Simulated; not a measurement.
# Mo2La2Se2O2, PBE: a self-consistent calculation at fixed positions

Program: an electronic-structure code (development build), plane waves with its own PAW datasets. The cell is a known structure type with other elements put in, at an estimated volume. It was generated, and needn't be a real material.

## Input

Lengths are in Å, energies in eV and positions fractional. Keys for the starting density, mixing and convergence are left out.

```yaml
crystal:
  lattice:
    - [4.140723, 0.0, 0.0]
    - [0.0, 4.140723, 0.0]
    - [0.0, 0.0, 8.95671]
  atoms:
    - { symbol: Mo, position: [0.25, 0.75, 0.5] }
    - { symbol: Mo, position: [0.75, 0.25, 0.5] }
    - { symbol: La, position: [0.25, 0.25, 0.1398] }
    - { symbol: La, position: [0.75, 0.75, 0.8602] }
    - { symbol: Se, position: [0.25, 0.25, 0.6698] }
    - { symbol: Se, position: [0.75, 0.75, 0.3302] }
    - { symbol: O, position: [0.25, 0.75, 0.0] }
    - { symbol: O, position: [0.75, 0.25, 0.0] }
kpoints:
  mp_grid: { grid: [4, 4, 2], shift: [0.5, 0.5, 0.0] }
magnetization:
  spin_polarized: false
scf:
  occupations: { method: fermi_dirac }
  lower_state_search: "off"
hamiltonian:
  pseudopotentials: { kind: paw }
  xc: pbe
total_charge: 1
basis:
  ecutwfc: 420
```

## Result

- Free energy: -34507.9544 eV per cell, -4313.4943 eV per atom (its zero depends on the PAW datasets)
- Energy extrapolated to zero smearing: -34507.8673 eV per cell
- Valence electrons: 93
- k-points at the start of the run: 6
- Spin: not polarised

Electrons near each atom are the smooth valence density's integral over a sphere (radii in Å: Mo 1.40, La 1.40, Se 1.40, O 0.95). The spheres may overlap, only waves up to 11 Å⁻¹ are summed, and the values aren't ionic charges.

| Atom | Electrons |
|---|---|
| Mo 1 | 12.67 |
| Mo 2 | 12.67 |
| La 3 | 8.16 |
| La 4 | 8.16 |
| Se 5 | 15.26 |
| Se 6 | 15.26 |
| O 7 | 5.65 |
| O 8 | 5.65 |

Long-wave Fourier components of the smooth valence density, as its integral over the cell times exp(-iG·r), in electrons:

| h k l | d, Å | Re | Im |
|---|---|---|---|
| 0 0 1 | 8.957 | -16.6 | 0.00 |
| 0 0 2 | 4.478 | 15.4 | 0.00 |
| 0 1 1 | 3.759 | 13.0 | 0.00 |
| 0 1 -1 | 3.759 | -13.0 | 0.00 |
| 1 0 1 | 3.759 | 13.0 | 0.00 |
| 1 0 -1 | 3.759 | -13.0 | 0.00 |
| 0 1 2 | 3.040 | -26.6 | 0.00 |
| 0 1 -2 | 3.040 | 26.6 | 0.00 |
| 1 0 2 | 3.040 | -26.6 | 0.00 |
| 1 0 -2 | 3.040 | 26.6 | 0.00 |
| 0 0 3 | 2.986 | 8.41 | 0.00 |
| 1 1 0 | 2.928 | -5.18 | 0.00 |
| 1 -1 0 | 2.928 | 5.18 | 0.00 |
| 1 1 1 | 2.783 | -0.05 | 0.00 |

This state isn't known to be the ground state.
